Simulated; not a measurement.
# OsTe, a composed functional: a self-consistent calculation at fixed positions

Program: an electronic-structure code (development build), plane waves with its own PAW datasets. The cell is a known structure type with other elements put in, at an estimated volume. It was generated, and needn't be a real material.

## Input

Lengths are in Å, energies in eV and positions fractional. Keys for the starting density, mixing and convergence are left out.

```yaml
crystal:
  lattice:
    - [0.0, 2.90351558, 2.90351558]
    - [2.90351558, 0.0, 2.90351558]
    - [2.90351558, 2.90351558, 0.0]
  atoms:
    - { symbol: Os, position: [0.0, 0.0, 0.0] }
    - { symbol: Te, position: [0.5, 0.5, 0.5] }
kpoints:
  mp_grid: { grid: [5, 5, 5], shift: [0.0, 0.0, 0.0] }
magnetization:
  spin_polarized: false
scf:
  occupations: { method: fermi_dirac }
  lower_state_search: "off"
hamiltonian:
  pseudopotentials: { kind: paw }
  xc: { exchange: pbe, correlation: pbe }
basis:
  ecutwfc: 420
```

## Result

- Free energy: -18361.8336 eV per cell, -9180.9168 eV per atom (its zero depends on the PAW datasets)
- Energy extrapolated to zero smearing: -18361.7706 eV per cell
- Valence electrons: 32
- k-points at the start of the run: 10
- Spin: not polarised

Electrons near each atom are the smooth valence density's integral over a sphere (radii in Å: Os 1.40, Te 1.40). The spheres may overlap, only waves up to 11 Å⁻¹ are summed, and the values aren't ionic charges.

| Atom | Electrons |
|---|---|
| Os 1 | 14.53 |
| Te 2 | 14.02 |

Long-wave Fourier components of the smooth valence density, as its integral over the cell times exp(-iG·r), in electrons:

| h k l | d, Å | Re | Im |
|---|---|---|---|
| 0 0 1 | 3.353 | -0.11 | 0.00 |
| 0 1 0 | 3.353 | -0.11 | 0.00 |
| 1 0 0 | 3.353 | -0.11 | 0.00 |
| 1 1 1 | 3.353 | -0.11 | 0.00 |
| 0 1 1 | 2.904 | 17.7 | 0.00 |
| 1 0 1 | 2.904 | 17.7 | 0.00 |
| 1 1 0 | 2.904 | 17.7 | 0.00 |
| 1 2 1 | 2.053 | 11.6 | 0.00 |
| 2 1 1 | 2.053 | 11.6 | 0.00 |
| 0 1 -1 | 2.053 | 11.6 | 0.00 |
| 1 0 -1 | 2.053 | 11.6 | 0.00 |
| 1 1 2 | 2.053 | 11.6 | 0.00 |
| 1 -1 0 | 2.053 | 11.6 | 0.00 |
| 0 1 2 | 1.751 | -1.07 | 0.00 |

This state isn't known to be the ground state.
